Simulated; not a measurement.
# Sb2S8Cu6, PBE: a self-consistent calculation at fixed positions

Program: an electronic-structure code (development build), plane waves with its own PAW datasets. The cell matches entry 1538022 of the Crystallography Open Database, at 0.982 times its volume per atom.

## Input

Lengths are in Å, energies in eV and positions fractional. Keys for the starting density, mixing and convergence are left out.

```yaml
crystal:
  lattice:
    - [0.0, 0.0, 10.69651563]
    - [-5.34825782, 5.34825782, 0.0]
    - [2.67412891, 2.67412891, -5.34825782]
  atoms:
    - { symbol: Sb, position: [0.0, 0.0, 0.0] }
    - { symbol: Sb, position: [0.5, 0.5, 0.0] }
    - { symbol: S, position: [0.375, 0.0, 0.5] }
    - { symbol: S, position: [0.875, 0.5, 0.5] }
    - { symbol: S, position: [0.375, 0.25, 0.0] }
    - { symbol: S, position: [0.875, 0.75, 0.0] }
    - { symbol: S, position: [0.375, 0.5, 0.5] }
    - { symbol: S, position: [0.875, 0.0, 0.5] }
    - { symbol: S, position: [0.375, 0.75, 0.0] }
    - { symbol: S, position: [0.875, 0.25, 0.0] }
    - { symbol: Cu, position: [0.0, 0.75, 0.5], spin: 1.0 }
    - { symbol: Cu, position: [0.5, 0.25, 0.5], spin: 1.0 }
    - { symbol: Cu, position: [0.0, 0.25, 0.5], spin: 1.0 }
    - { symbol: Cu, position: [0.5, 0.75, 0.5], spin: 1.0 }
    - { symbol: Cu, position: [0.0, 0.5, 0.0], spin: 1.0 }
    - { symbol: Cu, position: [0.5, 0.0, 0.0], spin: 1.0 }
kpoints:
  mp_grid: { grid: [3, 3, 5], shift: [0.5, 0.0, 0.5] }
magnetization:
  spin_polarized: true
scf:
  occupations: { method: fermi_dirac }
hamiltonian:
  pseudopotentials: { kind: paw }
  xc: pbe
basis:
  ecutwfc: 420
```

## Result

- Free energy: -59939.2610 eV per cell, -3746.2038 eV per atom (its zero depends on the PAW datasets)
- Energy extrapolated to zero smearing: -59939.2486 eV per cell
- Valence electrons: 192
- k-points at the start of the run: 16
- Spin: collinear, with every site's spin moment under 0.01 μB

Electrons near each atom are the smooth valence density's integral over a sphere (radii in Å: Sb 1.40, S 1.32, Cu 1.40). The spheres may overlap, only waves up to 11 Å⁻¹ are summed, and the values aren't ionic charges.

| Atom | Electrons |
|---|---|
| Sb 1 | 13.46 |
| Sb 2 | 13.46 |
| S 3 | 5.50 |
| S 4 | 5.50 |
| S 5 | 5.50 |
| S 6 | 5.50 |
| S 7 | 5.50 |
| S 8 | 5.50 |
| S 9 | 5.50 |
| S 10 | 5.50 |
| Cu 11 | 18.74 |
| Cu 12 | 18.74 |
| Cu 13 | 18.74 |
| Cu 14 | 18.74 |
| Cu 15 | 18.76 |
| Cu 16 | 18.76 |

Long-wave Fourier components of the smooth valence density, as its integral over the cell times exp(-iG·r), in electrons:

| h k l | d, Å | Re | Im |
|---|---|---|---|
| 2 0 -1 | 5.348 | -10.2 | 0.00 |
| 1 1 -1 | 4.784 | -10.5 | 0.00 |
| 1 -1 0 | 4.784 | -10.5 | 0.00 |
| 1 -1 -1 | 4.784 | -10.5 | 0.00 |
| 1 1 0 | 4.784 | -10.5 | 0.00 |
| 0 0 1 | 3.782 | -11.4 | 0.00 |
| 0 2 0 | 3.782 | -11.4 | 0.00 |
| 2 0 -2 | 3.088 | 107 | 22.0 |
| 2 -2 -1 | 3.088 | 107 | -22.0 |
| 2 0 0 | 3.088 | 107 | 22.0 |
| 2 2 -1 | 3.088 | 107 | -22.0 |
| 3 1 -2 | 2.967 | -11.8 | 0.00 |
| 3 -1 -2 | 2.967 | -11.8 | 0.00 |
| 3 1 -1 | 2.967 | -11.8 | 0.00 |

This state isn't known to be the ground state.
